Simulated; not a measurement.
# Pb2Rh4Gd4, PBE: a self-consistent calculation at fixed positions

Program: an electronic-structure code (development build), plane waves with its own PAW datasets. The cell is a known structure type with other elements put in, then strained and with its atoms displaced. It was generated, and needn't be a real material.

## Input

Lengths are in Å, energies in eV and positions fractional. Keys for the starting density, mixing and convergence are left out.

```yaml
crystal:
  lattice:
    - [7.619797, -0.006899, -0.020936]
    - [-0.006899, 7.775215, -0.062167]
    - [-0.010009, -0.02972, 3.677441]
  atoms:
    - { symbol: Pb, position: [0.026989, 0.030887, 0.009898] }
    - { symbol: Pb, position: [0.526603, 0.485745, 0.00967] }
    - { symbol: Rh, position: [0.361506, 0.892614, 0.975548] }
    - { symbol: Rh, position: [0.160654, 0.362347, 0.037435] }
    - { symbol: Rh, position: [0.624727, 0.117631, 0.081333] }
    - { symbol: Rh, position: [0.87206, 0.631551, 0.03169] }
    - { symbol: Gd, position: [0.143886, 0.668993, 0.491211] }
    - { symbol: Gd, position: [0.323106, 0.16886, 0.567216] }
    - { symbol: Gd, position: [0.856003, 0.294734, 0.52748] }
    - { symbol: Gd, position: [0.688561, 0.873791, 0.60877] }
kpoints:
  mp_grid: { grid: [3, 3, 5], shift: [0.0, 0.0, 0.5] }
magnetization:
  spin_polarized: false
scf:
  occupations: { method: fermi_dirac }
  lower_state_search: "off"
hamiltonian:
  pseudopotentials: { kind: paw }
  xc: pbe
basis:
  ecutwfc: 420
```

## Result

- Free energy: -86730.2517 eV per cell, -8673.0252 eV per atom (its zero depends on the PAW datasets)
- Energy extrapolated to zero smearing: -86728.6803 eV per cell
- Valence electrons: 168
- k-points at the start of the run: 23
- Spin: not polarised

Electrons near each atom are the smooth valence density's integral over a sphere (radii in Å: Pb 1.40, Rh 1.40, Gd 1.40). The spheres may overlap, only waves up to 11 Å⁻¹ are summed, and the values aren't ionic charges.

| Atom | Electrons |
|---|---|
| Pb 1 | 12.27 |
| Pb 2 | 12.06 |
| Rh 3 | 16.29 |
| Rh 4 | 16.37 |
| Rh 5 | 16.42 |
| Rh 6 | 16.23 |
| Gd 7 | 15.95 |
| Gd 8 | 16.16 |
| Gd 9 | 15.98 |
| Gd 10 | 16.04 |

Long-wave Fourier components of the smooth valence density, as its integral over the cell times exp(-iG·r), in electrons:

| h k l | d, Å | Re | Im |
|---|---|---|---|
| 0 1 0 | 7.774 | 9.85 | -8.78 |
| 1 0 0 | 7.620 | 4.79 | -2.46 |
| 1 -1 0 | 5.447 | -15.8 | -0.81 |
| 1 1 0 | 5.437 | -22.7 | 4.11 |
| 0 2 0 | 3.887 | -5.40 | -4.48 |
| 2 0 0 | 3.810 | -13.2 | -3.78 |
| 0 0 1 | 3.677 | 20.4 | 3.59 |
| 1 -2 0 | 3.465 | -14.4 | 10.3 |
| 1 2 0 | 3.460 | -9.45 | -5.95 |
| 2 -1 0 | 3.424 | -7.07 | -0.09 |
| 2 1 0 | 3.419 | -3.61 | 1.05 |
| 0 1 -1 | 3.345 | 2.75 | -6.23 |
| 1 0 -1 | 3.319 | -6.91 | 2.40 |
| 1 0 1 | 3.304 | -6.42 | -5.88 |

This state isn't known to be the ground state.
